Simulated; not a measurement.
# Lu4O4Rb4, a composed functional: a self-consistent calculation at fixed positions

Program: an electronic-structure code (development build), plane waves with its own PAW datasets. The cell is a known structure type with other elements put in, then strained and with its atoms displaced. It was generated, and needn't be a real material.

## Input

Lengths are in Å, energies in eV and positions fractional. Keys for the starting density, mixing and convergence are left out.

```yaml
crystal:
  lattice:
    - [-0.074646, -0.017027, 5.67559]
    - [4.809762, -5.050261, 2.786857]
    - [4.901883, 5.067736, -2.918838]
  atoms:
    - { symbol: Lu, position: [0.140758, 0.000295, 0.29184] }
    - { symbol: Lu, position: [0.14646, 0.714814, 0.998059] }
    - { symbol: Lu, position: [0.86013, 0.007593, 0.712028] }
    - { symbol: Lu, position: [0.851363, 0.28941, 0.007265] }
    - { symbol: O, position: [0.988691, 0.298651, 0.286407] }
    - { symbol: O, position: [0.286444, 0.708664, 0.276841] }
    - { symbol: O, position: [0.99871, 0.716869, 0.708427] }
    - { symbol: O, position: [0.702903, 0.289488, 0.704923] }
    - { symbol: Rb, position: [0.186597, 0.320446, 0.68397] }
    - { symbol: Rb, position: [0.504205, 0.323721, 0.317717] }
    - { symbol: Rb, position: [0.818563, 0.681717, 0.307997] }
    - { symbol: Rb, position: [0.494074, 0.683553, 0.675983] }
kpoints:
  mp_grid: { grid: [4, 3, 3], shift: [0.0, 0.5, 0.0] }
magnetization:
  spin_polarized: false
scf:
  occupations: { method: fermi_dirac }
  lower_state_search: "off"
hamiltonian:
  pseudopotentials: { kind: paw }
  xc: { exchange: { pbe: 0.54, b88: 0.46 }, correlation: vwn5 }
basis:
  ecutwfc: 420
```

## Result

- Free energy: -74898.3095 eV per cell, -6241.5258 eV per atom (its zero depends on the PAW datasets)
- Energy extrapolated to zero smearing: -74898.2229 eV per cell
- Valence electrons: 160
- k-points at the start of the run: 19
- Spin: not polarised

Electrons near each atom are the smooth valence density's integral over a sphere (radii in Å: Lu 1.40, O 0.95, Rb 1.40). The spheres may overlap, only waves up to 11 Å⁻¹ are summed, and the values aren't ionic charges.

| Atom | Electrons |
|---|---|
| Lu 1 | 23.28 |
| Lu 2 | 23.43 |
| Lu 3 | 23.41 |
| Lu 4 | 23.36 |
| O 5 | 5.83 |
| O 6 | 5.84 |
| O 7 | 5.81 |
| O 8 | 5.80 |
| Rb 9 | 7.56 |
| Rb 10 | 7.57 |
| Rb 11 | 7.57 |
| Rb 12 | 7.56 |

Long-wave Fourier components of the smooth valence density, as its integral over the cell times exp(-iG·r), in electrons:

| h k l | d, Å | Re | Im |
|---|---|---|---|
| 0 0 1 | 7.012 | 16.9 | -1.07 |
| 0 1 0 | 6.988 | 16.6 | -0.68 |
| 0 1 -1 | 5.050 | -14.7 | -0.36 |
| 1 1 -1 | 4.959 | 53.4 | -0.11 |
| 1 0 -1 | 4.957 | 50.0 | 0.90 |
| 1 0 0 | 4.934 | 53.1 | 0.31 |
| 0 1 1 | 4.854 | -14.4 | 1.95 |
| 1 1 0 | 4.843 | 56.2 | -0.25 |
| 1 1 -2 | 3.550 | -10.1 | 0.85 |
| 1 -1 0 | 3.526 | -12.1 | -0.64 |
| 1 0 -2 | 3.513 | -14.5 | -0.29 |
| 0 0 2 | 3.506 | -26.3 | -2.44 |
| 1 2 -1 | 3.501 | -12.6 | -1.06 |
| 1 -1 -1 | 3.498 | -12.4 | -1.11 |

This state isn't known to be the ground state.
